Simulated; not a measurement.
# S8Ta2In4, RPBE: a self-consistent calculation at fixed positions

Program: an electronic-structure code (development build), plane waves with its own PAW datasets. The cell is a known structure type with other elements put in, at an estimated volume. It was generated, and needn't be a real material.

## Input

Lengths are in Å, energies in eV and positions fractional. Keys for the starting density, mixing and convergence are left out.

```yaml
crystal:
  lattice:
    - [3.841025, 0.0, 0.0]
    - [-1.920513, 3.326427, 0.0]
    - [-1.920513, 1.108806, 24.531615]
  atoms:
    - { symbol: S, position: [0.0804, 0.9196, 0.2412] }
    - { symbol: S, position: [0.7097, 0.2903, 0.129] }
    - { symbol: Ta, position: [0.5093, 0.4907, 0.528] }
    - { symbol: S, position: [0.9137, 0.0863, 0.741] }
    - { symbol: S, position: [0.5429, 0.4571, 0.6288] }
    - { symbol: S, position: [0.6259, 0.3741, 0.8778] }
    - { symbol: In, position: [0.1128, 0.8872, 0.3384] }
    - { symbol: In, position: [0.2271, 0.7729, 0.6813] }
    - { symbol: S, position: [0.1653, 0.8347, 0.4959] }
    - { symbol: In, position: [0.9472, 0.0528, 0.8415] }
    - { symbol: In, position: [0.3943, 0.6057, 0.183] }
    - { symbol: S, position: [0.4579, 0.5421, 0.3738] }
    - { symbol: S, position: [0.0, 0.0, 0.0] }
    - { symbol: Ta, position: [0.6773, 0.3227, 0.0318] }
kpoints:
  mp_grid: { grid: [5, 5, 1], shift: [0.0, 0.0, 0.5] }
magnetization:
  spin_polarized: false
scf:
  occupations: { method: fermi_dirac, width: 0.0106 }
  lower_state_search: "off"
hamiltonian:
  pseudopotentials: { kind: paw }
  xc: rpbe
basis:
  ecutwfc: 420
```

## Result

- Free energy: -49563.1525 eV per cell, -3540.2252 eV per atom (its zero depends on the PAW datasets)
- Energy extrapolated to zero smearing: -49563.1496 eV per cell
- Valence electrons: 126
- k-points at the start of the run: 9
- Spin: not polarised

Electrons near each atom are the smooth valence density's integral over a sphere (radii in Å: S 1.32, Ta 1.40, In 1.40). The spheres may overlap, only waves up to 11 Å⁻¹ are summed, and the values aren't ionic charges.

| Atom | Electrons |
|---|---|
| S 1 | 5.46 |
| S 2 | 5.50 |
| Ta 3 | 11.28 |
| S 4 | 5.40 |
| S 5 | 5.47 |
| S 6 | 5.51 |
| In 7 | 11.74 |
| In 8 | 11.49 |
| S 9 | 5.71 |
| In 10 | 11.69 |
| In 11 | 11.51 |
| S 12 | 5.52 |
| S 13 | 5.72 |
| Ta 14 | 11.34 |

Long-wave Fourier components of the smooth valence density, as its integral over the cell times exp(-iG·r), in electrons:

| h k l | d, Å | Re | Im |
|---|---|---|---|
| 0 0 1 | 24.532 | 0.12 | -0.76 |
| 0 0 2 | 12.266 | -4.34 | -6.39 |
| 0 0 3 | 8.177 | 0.06 | 0.22 |
| 0 0 4 | 6.133 | -1.34 | -5.92 |
| 0 0 5 | 4.906 | -1.94 | -1.62 |
| 0 0 6 | 4.089 | 42.1 | -32.5 |
| 0 0 7 | 3.505 | -1.38 | -2.08 |
| 0 1 0 | 3.323 | -0.75 | 6.16 |
| 1 0 0 | 3.323 | -0.75 | -6.16 |
| 1 -1 -1 | 3.323 | -0.76 | 6.15 |
| 0 1 1 | 3.313 | 11.9 | -11.2 |
| 1 0 -1 | 3.313 | 11.9 | 11.2 |
| 1 -1 0 | 3.313 | 11.9 | -11.2 |
| 0 1 -1 | 3.273 | -1.22 | -23.8 |

This state isn't known to be the ground state.
